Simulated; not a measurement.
# BrCl, PBE: a self-consistent calculation at fixed positions

Program: an electronic-structure code (development build), plane waves with its own PAW datasets. The cell is a crystal's, with a point defect. It was generated, and needn't be a real material.

## Input

Lengths are in Å, energies in eV and positions fractional. Keys for the starting density, mixing and convergence are left out.

```yaml
crystal:
  lattice:
    - [0.01432, -0.043255, 3.188014]
    - [3.058961, -2.910115, 1.645491]
    - [2.786601, 2.638605, -1.61889]
  atoms:
    - { symbol: Br, position: [0.561647, 0.745465, 0.337233] }
    - { symbol: Cl, position: [0.564282, 0.196357, 0.773871] }
kpoints:
  mp_grid: { grid: [7, 4, 5], shift: [0.0, 0.5, 0.0] }
magnetization:
  spin_polarized: false
scf:
  occupations: { method: fermi_dirac }
  lower_state_search: "off"
hamiltonian:
  pseudopotentials: { kind: paw }
  xc: pbe
basis:
  ecutwfc: 420
```

## Result

- Free energy: -3861.5990 eV per cell, -1930.7995 eV per atom (its zero depends on the PAW datasets)
- Energy extrapolated to zero smearing: -3861.5626 eV per cell
- Valence electrons: 14
- k-points at the start of the run: 70
- Spin: not polarised

Electrons near each atom are the smooth valence density's integral over a sphere (radii in Å: Br 1.40, Cl 1.28). The spheres may overlap, only waves up to 11 Å⁻¹ are summed, and the values aren't ionic charges.

| Atom | Electrons |
|---|---|
| Br 1 | 5.75 |
| Cl 2 | 5.97 |

Long-wave Fourier components of the smooth valence density, as its integral over the cell times exp(-iG·r), in electrons:

| h k l | d, Å | Re | Im |
|---|---|---|---|
| 0 1 0 | 4.193 | 1.49 | -0.28 |
| 0 0 1 | 3.821 | -1.36 | 1.13 |
| 0 1 1 | 2.913 | 5.62 | -0.70 |
| 1 1 0 | 2.804 | -0.65 | 0.81 |
| 1 1 -1 | 2.788 | 5.29 | 0.69 |
| 1 0 -1 | 2.788 | 1.14 | 0.59 |
| 0 1 -1 | 2.743 | -4.47 | -2.59 |
| 1 0 0 | 2.724 | -4.73 | 1.98 |
| 0 2 0 | 2.097 | -2.27 | -1.08 |
| 1 2 0 | 2.070 | 2.39 | 0.12 |
| 1 2 -1 | 2.032 | 0.41 | -0.50 |
| 1 -1 -1 | 2.031 | -2.07 | 0.71 |
| 1 -1 0 | 1.976 | -0.59 | -0.31 |
| 1 0 -2 | 1.963 | 1.79 | 0.31 |

This state isn't known to be the ground state.
